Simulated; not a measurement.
# Te6Cr2Si2, HSE06: a self-consistent calculation at fixed positions

Program: an electronic-structure code (development build), plane waves with its own PAW datasets. The cell is a known structure type with other elements put in, at an estimated volume. It was generated, and needn't be a real material.

## Input

Lengths are in Å, energies in eV and positions fractional. Keys for the starting density, mixing and convergence are left out.

```yaml
crystal:
  lattice:
    - [6.79391, 0.0, 0.0]
    - [-3.396955, 5.883702, 0.0]
    - [-3.396955, 1.961234, 6.799528]
  atoms:
    - { symbol: Te, position: [0.9112, 0.7188, 0.7446] }
    - { symbol: Te, position: [0.2812, 0.4478, 0.7446] }
    - { symbol: Te, position: [0.5522, 0.0888, 0.7446] }
    - { symbol: Te, position: [0.0888, 0.2812, 0.2554] }
    - { symbol: Te, position: [0.7188, 0.5522, 0.2554] }
    - { symbol: Te, position: [0.4478, 0.9112, 0.2554] }
    - { symbol: Cr, position: [0.3302, 0.6698, 0.9906] }
    - { symbol: Cr, position: [0.6698, 0.3302, 0.0094] }
    - { symbol: Si, position: [0.059, 0.941, 0.177] }
    - { symbol: Si, position: [0.941, 0.059, 0.823] }
kpoints:
  mp_grid: { grid: [2, 2, 2], shift: [0, 0, 0] }
magnetization:
  spin_polarized: false
scf:
  occupations: { method: fermi_dirac, width: 0.0296 }
hamiltonian:
  pseudopotentials: { kind: paw }
  xc: hse06
basis:
  ecutwfc: 420
```

## Result

The hybrid ran on the mesh above. Its free energy and density were then corrected to a 3×3×3 mesh, by adding the change that a PBE run showed between the two meshes.

- Free energy: -49929.3298 eV per cell, -4992.9330 eV per atom (its zero depends on the PAW datasets)
- Valence electrons: 132
- k-points at the start of the run: 4
- Spin: not polarised

Electrons near each atom are the smooth valence density's integral over a sphere (radii in Å: Te 1.40, Cr 1.40, Si 1.40). The spheres may overlap, only waves up to 11 Å⁻¹ are summed, and the values aren't ionic charges.

| Atom | Electrons |
|---|---|
| Te 1 | 14.13 |
| Te 2 | 14.13 |
| Te 3 | 14.13 |
| Te 4 | 14.13 |
| Te 5 | 14.13 |
| Te 6 | 14.13 |
| Cr 7 | 13.08 |
| Cr 8 | 13.08 |
| Si 9 | 3.40 |
| Si 10 | 3.40 |

Long-wave Fourier components of the smooth valence density, as its integral over the cell times exp(-iG·r), in electrons:

| h k l | d, Å | Re | Im |
|---|---|---|---|
| 0 0 1 | 6.800 | 25.3 | 0.00 |
| 1 0 0 | 5.653 | -14.6 | 0.00 |
| 1 -1 -1 | 5.653 | -14.6 | 0.00 |
| 0 1 0 | 5.653 | -14.6 | 0.00 |
| 1 0 -1 | 5.096 | -12.1 | 0.00 |
| 1 -1 0 | 5.096 | -12.1 | 0.00 |
| 0 1 1 | 5.096 | -12.1 | 0.00 |
| 0 1 -1 | 3.854 | -5.66 | 0.00 |
| 1 0 1 | 3.854 | -5.66 | 0.00 |
| 1 -1 -2 | 3.854 | -5.66 | 0.00 |
| 0 0 2 | 3.400 | -43.2 | 0.00 |
| 1 1 0 | 3.397 | -7.19 | 0.00 |
| 1 -2 -1 | 3.397 | -7.19 | 0.00 |
| 2 -1 -1 | 3.397 | -7.19 | 0.00 |

This state isn't known to be the ground state.
